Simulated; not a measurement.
# SbTh, r2SCAN: a self-consistent calculation at fixed positions

Program: an electronic-structure code (development build), plane waves with its own PAW datasets. The cell is a known structure type with other elements put in, at an estimated volume. It was generated, and needn't be a real material.

## Input

Lengths are in Å, energies in eV and positions fractional. Keys for the starting density, mixing and convergence are left out.

```yaml
crystal:
  lattice:
    - [0.0, 3.259326, 3.259326]
    - [3.259326, 0.0, 3.259326]
    - [3.259326, 3.259326, 0.0]
  atoms:
    - { symbol: Sb, position: [0.5, 0.5, 0.5] }
    - { symbol: Th, position: [0.0, 0.0, 0.0] }
kpoints:
  mp_grid: { grid: [5, 5, 5], shift: [0.0, 0.0, 0.0] }
magnetization:
  spin_polarized: false
scf:
  occupations: { method: gaussian, width: 0.0775 }
  lower_state_search: "off"
hamiltonian:
  pseudopotentials: { kind: paw }
  xc: r2scan
basis:
  ecutwfc: 500
```

## Result

- Free energy: -19745.8200 eV per cell, -9872.9100 eV per atom (its zero depends on the PAW datasets)
- Energy extrapolated to zero smearing: -19745.8148 eV per cell
- Valence electrons: 27
- k-points at the start of the run: 10
- Spin: not polarised

Electrons near each atom are the smooth valence density's integral over a sphere (radii in Å: Sb 1.40, Th 1.40). The spheres may overlap, only waves up to 11 Å⁻¹ are summed, and the values aren't ionic charges.

| Atom | Electrons |
|---|---|
| Sb 1 | 13.29 |
| Th 2 | 8.41 |

Long-wave Fourier components of the smooth valence density, as its integral over the cell times exp(-iG·r), in electrons:

| h k l | d, Å | Re | Im |
|---|---|---|---|
| 0 0 1 | 3.764 | -5.08 | 0.00 |
| 0 1 0 | 3.764 | -5.08 | 0.00 |
| 1 0 0 | 3.764 | -5.08 | 0.00 |
| 1 1 1 | 3.764 | -5.08 | 0.00 |
| 0 1 1 | 3.259 | 13.9 | 0.00 |
| 1 0 1 | 3.259 | 13.9 | 0.00 |
| 1 1 0 | 3.259 | 13.9 | 0.00 |
| 0 1 -1 | 2.305 | 8.76 | 0.00 |
| 1 0 -1 | 2.305 | 8.76 | 0.00 |
| 1 1 2 | 2.305 | 8.76 | 0.00 |
| 1 2 1 | 2.305 | 8.76 | 0.00 |
| 1 -1 0 | 2.305 | 8.76 | 0.00 |
| 2 1 1 | 2.305 | 8.76 | 0.00 |
| 0 1 2 | 1.965 | -4.65 | 0.00 |

This state isn't known to be the ground state.
